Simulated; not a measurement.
# K2Sb2O6, r2SCANh: a self-consistent calculation at fixed positions

Program: an electronic-structure code (development build), plane waves with its own PAW datasets. The cell is strained, with displaced atoms. It was generated, and needn't be a real material.

## Input

Lengths are in Å, energies in eV and positions fractional. Keys for the starting density, mixing and convergence are left out.

```yaml
crystal:
  lattice:
    - [1.839874, -4.751351, 0.182729]
    - [1.984685, -1.711984, -4.482279]
    - [4.988372, 5.129388, -0.157067]
  atoms:
    - { symbol: K, position: [0.719294, 0.652153, 0.068913] }
    - { symbol: K, position: [0.290338, 0.347099, 0.930255] }
    - { symbol: Sb, position: [0.305027, 0.850273, 0.473407] }
    - { symbol: Sb, position: [0.669814, 0.180542, 0.5134] }
    - { symbol: O, position: [0.753416, 0.767833, 0.655338] }
    - { symbol: O, position: [0.132295, 0.098092, 0.666545] }
    - { symbol: O, position: [0.427114, 0.47221, 0.656233] }
    - { symbol: O, position: [0.253141, 0.222611, 0.344704] }
    - { symbol: O, position: [0.855777, 0.906472, 0.345562] }
    - { symbol: O, position: [0.575939, 0.518717, 0.332634] }
kpoints:
  mp_grid: { grid: [3, 2, 2], shift: [0, 0, 0] }
magnetization:
  spin_polarized: false
scf:
  occupations: { method: fermi_dirac }
hamiltonian:
  pseudopotentials: { kind: paw }
  xc: r2scanh
basis:
  ecutwfc: 500
```

## Result

The hybrid ran on the mesh above. Its free energy and density were then corrected to a 5×4×3 mesh, by adding the change that an r2SCAN run showed between the two meshes.

- Free energy: -19492.4465 eV per cell, -1949.2446 eV per atom (its zero depends on the PAW datasets)
- Valence electrons: 84
- k-points at the start of the run: 8
- Spin: not polarised

Electrons near each atom are the smooth valence density's integral over a sphere (radii in Å: K 1.40, Sb 1.40, O 0.95). The spheres may overlap, only waves up to 11 Å⁻¹ are summed, and the values aren't ionic charges.

| Atom | Electrons |
|---|---|
| K 1 | 7.92 |
| K 2 | 7.93 |
| Sb 3 | 13.73 |
| Sb 4 | 13.99 |
| O 5 | 5.76 |
| O 6 | 5.75 |
| O 7 | 5.73 |
| O 8 | 5.88 |
| O 9 | 5.77 |
| O 10 | 5.76 |

Long-wave Fourier components of the smooth valence density, as its integral over the cell times exp(-iG·r), in electrons:

| h k l | d, Å | Re | Im |
|---|---|---|---|
| 0 0 1 | 6.266 | -30.1 | -0.92 |
| 1 0 -1 | 4.558 | 2.53 | -0.38 |
| 0 1 0 | 4.553 | 3.20 | -1.49 |
| 0 1 1 | 4.268 | -13.2 | 0.62 |
| 1 1 0 | 4.190 | 2.87 | 0.11 |
| 1 0 0 | 4.068 | -14.1 | -0.23 |
| 1 1 -1 | 3.969 | -15.1 | 0.20 |
| 1 0 -2 | 3.394 | -19.0 | 0.39 |
| 0 1 -1 | 3.288 | -18.5 | 1.52 |
| 1 1 1 | 3.140 | -18.8 | -0.57 |
| 0 0 2 | 3.133 | 12.3 | 1.48 |
| 0 1 2 | 2.981 | 10.1 | 1.18 |
| 1 1 -2 | 2.876 | 8.87 | 0.53 |
| 1 0 1 | 2.844 | 9.61 | 0.89 |

This state isn't known to be the ground state.
